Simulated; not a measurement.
# O6Ti2Cl2Pr2, PBE: a self-consistent calculation at fixed positions

Program: an electronic-structure code (development build), plane waves with its own PAW datasets. The cell is a known structure type with other elements put in, then strained and with its atoms displaced. It was generated, and needn't be a real material.

## Input

Lengths are in Å, energies in eV and positions fractional. Keys for the starting density, mixing and convergence are left out.

```yaml
crystal:
  lattice:
    - [-0.064023, 3.98249, 0.061784]
    - [4.994961, -2.070145, -0.006934]
    - [-2.089721, 1.871521, -9.892179]
  atoms:
    - { symbol: O, position: [0.653737, 0.045758, 0.743828] }
    - { symbol: O, position: [0.338892, 0.964601, 0.259604] }
    - { symbol: Ti, position: [0.618101, 0.808638, 0.569173] }
    - { symbol: Ti, position: [0.376268, 0.183102, 0.433236] }
    - { symbol: O, position: [0.433758, 0.472928, 0.618281] }
    - { symbol: O, position: [0.559023, 0.521886, 0.373994] }
    - { symbol: Cl, position: [0.11163, 0.32641, 0.098467] }
    - { symbol: Cl, position: [0.875662, 0.675323, 0.904001] }
    - { symbol: Pr, position: [0.216022, 0.243952, 0.793235] }
    - { symbol: Pr, position: [0.773136, 0.777237, 0.20974] }
    - { symbol: O, position: [0.835767, 0.101338, 0.438323] }
    - { symbol: O, position: [0.17383, 0.88973, 0.563691] }
kpoints:
  mp_grid: { grid: [5, 4, 2], shift: [0.5, 0.5, 0.0] }
magnetization:
  spin_polarized: false
scf:
  occupations: { method: fermi_dirac }
  lower_state_search: "off"
hamiltonian:
  pseudopotentials: { kind: paw }
  xc: pbe
basis:
  ecutwfc: 420
```

## Result

- Free energy: -24452.3366 eV per cell, -2037.6947 eV per atom (its zero depends on the PAW datasets)
- Energy extrapolated to zero smearing: -24451.8281 eV per cell
- Valence electrons: 100
- k-points at the start of the run: 20
- Spin: not polarised

Electrons near each atom are the smooth valence density's integral over a sphere (radii in Å: O 0.95, Ti 1.40, Cl 1.28, Pr 1.40). The spheres may overlap, only waves up to 11 Å⁻¹ are summed, and the values aren't ionic charges.

| Atom | Electrons |
|---|---|
| O 1 | 5.75 |
| O 2 | 5.77 |
| Ti 3 | 11.71 |
| Ti 4 | 11.71 |
| O 5 | 5.73 |
| O 6 | 5.68 |
| Cl 7 | 6.24 |
| Cl 8 | 6.25 |
| Pr 9 | 10.49 |
| Pr 10 | 10.50 |
| O 11 | 5.70 |
| O 12 | 5.69 |

Long-wave Fourier components of the smooth valence density, as its integral over the cell times exp(-iG·r), in electrons:

| h k l | d, Å | Re | Im |
|---|---|---|---|
| 0 0 1 | 9.909 | -23.5 | -0.13 |
| 0 0 2 | 4.955 | -2.32 | 0.22 |
| 0 1 0 | 4.852 | 12.4 | -0.20 |
| 0 1 -1 | 4.768 | -16.4 | 0.76 |
| 0 1 1 | 4.038 | -5.27 | -1.24 |
| 0 1 -2 | 3.896 | -17.2 | 0.31 |
| 1 -1 1 | 3.702 | -12.0 | -0.22 |
| 1 0 0 | 3.644 | -12.6 | -0.34 |
| 1 -1 0 | 3.634 | 22.8 | 1.21 |
| 1 0 1 | 3.509 | 21.3 | 0.84 |
| 1 0 -1 | 3.338 | 15.6 | 0.71 |
| 1 -1 2 | 3.323 | 13.6 | -0.08 |
| 0 0 3 | 3.303 | -11.2 | 0.88 |
| 1 -1 -1 | 3.180 | 1.77 | 0.95 |

This state isn't known to be the ground state.
